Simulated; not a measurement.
# Cs2Br2F8, a composed functional: a self-consistent calculation at fixed positions

Program: an electronic-structure code (development build), plane waves with its own PAW datasets. The cell is strained, with displaced atoms. It was generated, and needn't be a real material.

## Input

Lengths are in Å, energies in eV and positions fractional. Keys for the starting density, mixing and convergence are left out.

```yaml
crystal:
  lattice:
    - [-0.047722, 7.082331, -0.055873]
    - [5.67043, -0.038714, 0.005243]
    - [2.805519, 3.572246, -6.278147]
  atoms:
    - { symbol: Cs, position: [0.210273, 0.237142, 0.566409] }
    - { symbol: Cs, position: [0.781636, 0.797063, 0.422346] }
    - { symbol: Br, position: [0.492043, 0.983221, 0.004669] }
    - { symbol: Br, position: [0.009369, 0.505561, 0.996429] }
    - { symbol: F, position: [0.342215, 0.815551, 0.312722] }
    - { symbol: F, position: [0.637314, 0.158274, 0.702529] }
    - { symbol: F, position: [0.310926, 0.616003, 0.776612] }
    - { symbol: F, position: [0.92175, 0.60833, 0.779444] }
    - { symbol: F, position: [0.702407, 0.390022, 0.216973] }
    - { symbol: F, position: [0.073695, 0.40529, 0.212104] }
    - { symbol: F, position: [0.792578, 0.992625, 0.980423] }
    - { symbol: F, position: [0.213314, 0.014241, 0.006513] }
kpoints:
  mp_grid: { grid: [3, 4, 3], shift: [0.0, 0.5, 0.5] }
magnetization:
  spin_polarized: false
scf:
  occupations: { method: fermi_dirac }
  lower_state_search: "off"
hamiltonian:
  pseudopotentials: { kind: paw }
  xc: { exchange: { slater: 0.14, rpbe: 0.86 }, correlation: vwn5 }
basis:
  ecutwfc: 420
```

## Result

- Free energy: -23569.8268 eV per cell, -1964.1522 eV per atom (its zero depends on the PAW datasets)
- Energy extrapolated to zero smearing: -23569.8268 eV per cell
- Valence electrons: 88
- k-points at the start of the run: 18
- Spin: not polarised

Electrons near each atom are the smooth valence density's integral over a sphere (radii in Å: Cs 1.40, Br 1.40, F 0.96). The spheres may overlap, only waves up to 11 Å⁻¹ are summed, and the values aren't ionic charges.

| Atom | Electrons |
|---|---|
| Cs 1 | 6.71 |
| Cs 2 | 6.71 |
| Br 3 | 6.31 |
| Br 4 | 6.61 |
| F 5 | 6.67 |
| F 6 | 6.68 |
| F 7 | 6.68 |
| F 8 | 6.67 |
| F 9 | 6.67 |
| F 10 | 6.72 |
| F 11 | 6.64 |
| F 12 | 6.65 |

Long-wave Fourier components of the smooth valence density, as the integral over the cell of the density times exp(-iG·r), in electrons:

| h k l | d, Å | Re | Im |
|---|---|---|---|
| 0 0 1 | 6.252 | 12.9 | 0.47 |
| 1 0 1 | 6.204 | 5.94 | -0.49 |
| 1 0 0 | 6.120 | 5.62 | -0.66 |
| 0 1 0 | 5.167 | 0.98 | 1.31 |
| 0 1 1 | 5.161 | 4.65 | 0.85 |
| 1 -1 0 | 4.455 | -16.7 | 1.70 |
| 1 1 1 | 4.397 | -17.9 | -1.80 |
| 1 -1 1 | 3.648 | -8.29 | -0.42 |
| 1 0 2 | 3.617 | 3.32 | -1.61 |
| 1 1 2 | 3.611 | -12.5 | 0.59 |
| 1 -1 -1 | 3.609 | -8.43 | -1.36 |
| 1 1 0 | 3.582 | -8.38 | 0.78 |
| 1 0 -1 | 3.567 | 5.83 | 1.17 |
| 2 0 1 | 3.541 | -1.35 | 1.69 |

This state isn't known to be the ground state.
